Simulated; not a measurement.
# Ni5Ho, r2SCAN: a self-consistent calculation at fixed positions

Program: an electronic-structure code (development build), plane waves with its own PAW datasets. The cell is a known structure type with other elements put in, then strained and with its atoms displaced. It was generated, and needn't be a real material.

## Input

Lengths are in Å, energies in eV and positions fractional. Keys for the starting density, mixing and convergence are left out.

```yaml
crystal:
  lattice:
    - [4.999534, -0.072731, -0.179034]
    - [-2.562754, 4.119686, 0.028409]
    - [-0.145465, -0.057331, 4.019127]
  atoms:
    - { symbol: Ni, position: [0.274152, 0.633994, 0.984171] }
    - { symbol: Ni, position: [0.585662, 0.301573, 0.051068] }
    - { symbol: Ni, position: [0.532719, 0.997295, 0.479629] }
    - { symbol: Ni, position: [0.581403, 0.535718, 0.52717] }
    - { symbol: Ni, position: [0.960718, 0.502648, 0.521919] }
    - { symbol: Ho, position: [0.018819, 0.977445, 0.951886] }
kpoints:
  mp_grid: { grid: [4, 5, 5], shift: [0.0, 0.0, 0.5] }
magnetization:
  spin_polarized: false
scf:
  occupations: { method: fermi_dirac }
  lower_state_search: standard
hamiltonian:
  pseudopotentials: { kind: paw }
  xc: r2scan
basis:
  ecutwfc: 500
```

## Result

- Free energy: -40553.3506 eV per cell, -6758.8918 eV per atom (its zero depends on the PAW datasets)
- Valence electrons: 111
- Spin: not polarised

Electrons near each atom are the smooth valence density's integral over a sphere (radii in Å: Ni 1.38, Ho 1.40). The spheres may overlap, only waves up to 11 Å⁻¹ are summed, and the values aren't ionic charges.

| Atom | Electrons |
|---|---|
| Ni 1 | 17.82 |
| Ni 2 | 18.12 |
| Ni 3 | 17.97 |
| Ni 4 | 18.25 |
| Ni 5 | 18.32 |
| Ho 6 | 19.15 |

Long-wave Fourier components of the smooth valence density, as its integral over the cell times exp(-iG·r), in electrons:

| h k l | d, Å | Re | Im |
|---|---|---|---|
| 1 -1 0 | 4.317 | -12.6 | -12.5 |
| 1 0 0 | 4.197 | -13.1 | 5.22 |
| 0 1 0 | 4.081 | -14.2 | 3.13 |
| 0 0 1 | 4.010 | -0.31 | 4.23 |
| 1 0 -1 | 3.018 | 8.78 | -30.1 |
| 1 -1 -1 | 3.009 | 17.2 | -7.25 |
| 0 1 -1 | 2.905 | 18.5 | -2.29 |
| 1 -1 1 | 2.872 | 11.4 | 4.79 |
| 0 1 1 | 2.817 | 6.12 | -5.11 |
| 1 0 1 | 2.794 | 13.6 | -11.6 |
| 2 -1 0 | 2.494 | 21.7 | 8.71 |
| 1 -2 0 | 2.421 | 22.3 | 3.38 |
| 1 1 0 | 2.357 | 15.6 | 6.02 |
| 2 -1 -1 | 2.190 | 31.4 | 14.6 |

This state isn't known to be the ground state.
